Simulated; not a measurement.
# PtLaGe3, a composed functional: a self-consistent calculation at fixed positions

Program: an electronic-structure code (development build), plane waves with its own PAW datasets. The cell is a known structure type with other elements put in, then strained and with its atoms displaced. It was generated, and needn't be a real material.

## Input

Lengths are in Å, energies in eV and positions fractional. Keys for the starting density, mixing and convergence are left out.

```yaml
crystal:
  lattice:
    - [-0.131015, 4.390784, -0.096466]
    - [4.360833, -0.131015, 0.015651]
    - [2.097099, 2.239655, -4.995827]
  atoms:
    - { symbol: Pt, position: [0.02486, 0.981935, 0.00305] }
    - { symbol: La, position: [0.382751, 0.311955, 0.325415] }
    - { symbol: Ge, position: [0.698842, 0.779674, 0.466304] }
    - { symbol: Ge, position: [0.594102, 0.086843, 0.780254] }
    - { symbol: Ge, position: [0.088435, 0.596727, 0.786875] }
kpoints:
  mp_grid: { grid: [5, 5, 4], shift: [0.5, 0.5, 0.0] }
magnetization:
  spin_polarized: false
scf:
  occupations: { method: cold, width: 0.0542 }
  lower_state_search: "off"
hamiltonian:
  pseudopotentials: { kind: paw }
  xc:
    exchange: { pbe: { weight: 1.0, kappa: 0.784, mu: 0.2097 } }
    correlation: { pbe: { weight: 1.0, beta: 0.0326 } }
basis:
  ecutwfc: 420
```

## Result

- Free energy: -31700.5282 eV per cell, -6340.1056 eV per atom (its zero depends on the PAW datasets)
- Energy extrapolated to zero smearing: -31700.5285 eV per cell
- Valence electrons: 71
- k-points at the start of the run: 51
- Spin: not polarised

Electrons near each atom are the smooth valence density's integral over a sphere (radii in Å: Pt 1.40, La 1.40, Ge 1.40). The spheres may overlap, only waves up to 11 Å⁻¹ are summed, and the values aren't ionic charges.

| Atom | Electrons |
|---|---|
| Pt 1 | 17.45 |
| La 2 | 8.35 |
| Ge 3 | 13.41 |
| Ge 4 | 13.34 |
| Ge 5 | 13.28 |

Long-wave Fourier components of the smooth valence density, as its integral over the cell times exp(-iG·r), in electrons:

| h k l | d, Å | Re | Im |
|---|---|---|---|
| 0 0 1 | 4.952 | 4.73 | 14.1 |
| 1 0 1 | 4.074 | 17.6 | -6.20 |
| 0 1 0 | 3.994 | 13.5 | 7.53 |
| 0 1 1 | 3.979 | 8.98 | -4.53 |
| 1 0 0 | 3.944 | 5.54 | 4.83 |
| 1 -1 0 | 3.185 | 3.76 | -0.21 |
| 1 1 1 | 3.001 | 4.93 | -1.95 |
| 1 -1 1 | 2.723 | -3.86 | -28.7 |
| 1 0 2 | 2.694 | 6.91 | 4.31 |
| 0 1 -1 | 2.637 | 9.22 | -6.79 |
| 1 -1 -1 | 2.636 | -3.25 | 15.5 |
| 0 1 2 | 2.624 | 9.25 | 9.42 |
| 1 1 2 | 2.597 | 0.05 | -25.6 |
| 1 0 -1 | 2.583 | 13.6 | -11.4 |

This state isn't known to be the ground state.
